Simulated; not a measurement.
# RhCd2, PBE: a self-consistent calculation at fixed positions

Program: an electronic-structure code (development build), plane waves with its own PAW datasets. The cell is a known structure type with other elements put in, then strained and with its atoms displaced. It was generated, and needn't be a real material.

## Input

Lengths are in Å, energies in eV and positions fractional. Keys for the starting density, mixing and convergence are left out.

```yaml
crystal:
  lattice:
    - [4.614747, 0.014963, -0.100523]
    - [0.014963, 4.558765, 0.141931]
    - [-0.06622, 0.093498, 2.946602]
  atoms:
    - { symbol: Rh, position: [0.994586, 0.961797, 0.004483] }
    - { symbol: Cd, position: [0.971614, 0.484712, 0.50365] }
    - { symbol: Cd, position: [0.523193, 0.99842, 0.540857] }
kpoints:
  mp_grid: { grid: [4, 4, 6], shift: [0.0, 0.0, 0.5] }
magnetization:
  spin_polarized: false
scf:
  occupations: { method: fermi_dirac }
  lower_state_search: "off"
hamiltonian:
  pseudopotentials: { kind: paw }
  xc: pbe
basis:
  ecutwfc: 420
```

## Result

- Free energy: -22911.9192 eV per cell, -7637.3064 eV per atom (its zero depends on the PAW datasets)
- Energy extrapolated to zero smearing: -22911.8955 eV per cell
- Valence electrons: 57
- k-points at the start of the run: 48
- Spin: not polarised

Electrons near each atom are the smooth valence density's integral over a sphere (radii in Å: Rh 1.40, Cd 1.40). The spheres may overlap, only waves up to 11 Å⁻¹ are summed, and the values aren't ionic charges.

| Atom | Electrons |
|---|---|
| Rh 1 | 16.33 |
| Cd 2 | 18.90 |
| Cd 3 | 18.88 |

Long-wave Fourier components of the smooth valence density, as its integral over the cell times exp(-iG·r), in electrons:

| h k l | d, Å | Re | Im |
|---|---|---|---|
| 1 0 0 | 4.611 | 13.8 | 5.84 |
| 0 1 0 | 4.552 | 13.5 | 1.88 |
| 1 1 0 | 3.253 | -16.7 | 1.20 |
| 1 -1 0 | 3.225 | -16.8 | -1.28 |
| 0 0 1 | 2.940 | -15.5 | 3.38 |
| 0 1 1 | 2.544 | 9.20 | 5.69 |
| 1 0 -1 | 2.531 | 9.18 | -0.48 |
| 1 0 1 | 2.430 | 7.85 | -6.14 |
| 0 1 -1 | 2.402 | 8.51 | 0.62 |
| 2 0 0 | 2.306 | 28.6 | 1.26 |
| 0 2 0 | 2.276 | 28.2 | 5.91 |
| 1 -1 -1 | 2.260 | 28.9 | 0.80 |
| 1 1 1 | 2.196 | 26.9 | 0.52 |
| 1 1 -1 | 2.167 | 26.9 | 6.44 |

This state isn't known to be the ground state.
